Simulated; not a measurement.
# Si4Co4Tb2, LDA: a self-consistent calculation at fixed positions

Program: an electronic-structure code (development build), plane waves with its own PAW datasets. The cell is a slab in vacuum. It was generated, and needn't be a real material.

## Input

Lengths are in Å, energies in eV and positions fractional. Keys for the starting density, mixing and convergence are left out.

```yaml
crystal:
  lattice:
    - [3.860835, 0.0, 0.0]
    - [2.094653, -5.389882, 0.0]
    - [0.0, 0.0, 15.774117]
  atoms:
    - { symbol: Si, position: [0.26013, 0.475978, 0.20419] }
    - { symbol: Si, position: [0.019483, 0.795587, 0.411833] }
    - { symbol: Si, position: [0.529782, 0.80322, 0.047391] }
    - { symbol: Si, position: [0.488415, 0.082814, 0.246934] }
    - { symbol: Co, position: [0.647781, 0.679094, 0.155095] }
    - { symbol: Co, position: [0.357519, 0.999686, 0.387492] }
    - { symbol: Co, position: [0.223455, 0.568135, 0.066664] }
    - { symbol: Co, position: [0.041391, 0.81243, 0.264144] }
    - { symbol: Tb, position: [0.877619, 0.135666, 0.133608] }
    - { symbol: Tb, position: [0.686487, 0.423753, 0.329246] }
kpoints:
  mp_grid: { grid: [5, 4, 1], shift: [0.5, 0.0, 0.0] }
magnetization:
  spin_polarized: false
scf:
  occupations: { method: fermi_dirac }
  lower_state_search: "off"
hamiltonian:
  pseudopotentials: { kind: paw }
  xc: lda
basis:
  ecutwfc: 420
```

## Result

- Free energy: -42141.6917 eV per cell, -4214.1692 eV per atom (its zero depends on the PAW datasets)
- Energy extrapolated to zero smearing: -42140.8102 eV per cell
- Valence electrons: 122
- k-points at the start of the run: 11
- Spin: not polarised

Electrons near each atom are the smooth valence density's integral over a sphere (radii in Å: Si 1.40, Co 1.39, Tb 1.40). The spheres may overlap, only waves up to 11 Å⁻¹ are summed, and the values aren't ionic charges.

| Atom | Electrons |
|---|---|
| Si 1 | 4.45 |
| Si 2 | 3.48 |
| Si 3 | 4.35 |
| Si 4 | 4.05 |
| Co 5 | 17.50 |
| Co 6 | 16.79 |
| Co 7 | 16.91 |
| Co 8 | 17.30 |
| Tb 9 | 17.18 |
| Tb 10 | 17.04 |

Long-wave Fourier components of the smooth valence density, as its integral over the cell times exp(-iG·r), in electrons:

| h k l | d, Å | Re | Im |
|---|---|---|---|
| 0 0 1 | 15.774 | 15.6 | -89.1 |
| 0 0 2 | 7.887 | -21.9 | -11.8 |
| 0 1 0 | 5.390 | -1.64 | 18.7 |
| 0 0 3 | 5.258 | 4.29 | -24.2 |
| 0 1 1 | 5.100 | -2.17 | 7.37 |
| 0 1 -1 | 5.100 | -28.7 | 8.41 |
| 0 1 2 | 4.450 | 5.21 | 6.99 |
| 0 1 -2 | 4.450 | -11.1 | -17.1 |
| 0 0 4 | 3.943 | -29.2 | -13.0 |
| 0 1 3 | 3.764 | -12.2 | -3.58 |
| 0 1 -3 | 3.764 | -1.54 | -3.42 |
| 1 1 0 | 3.669 | 18.8 | -5.74 |
| 1 0 0 | 3.599 | 1.23 | 2.89 |
| 1 1 1 | 3.574 | 1.80 | -2.53 |

This state isn't known to be the ground state.
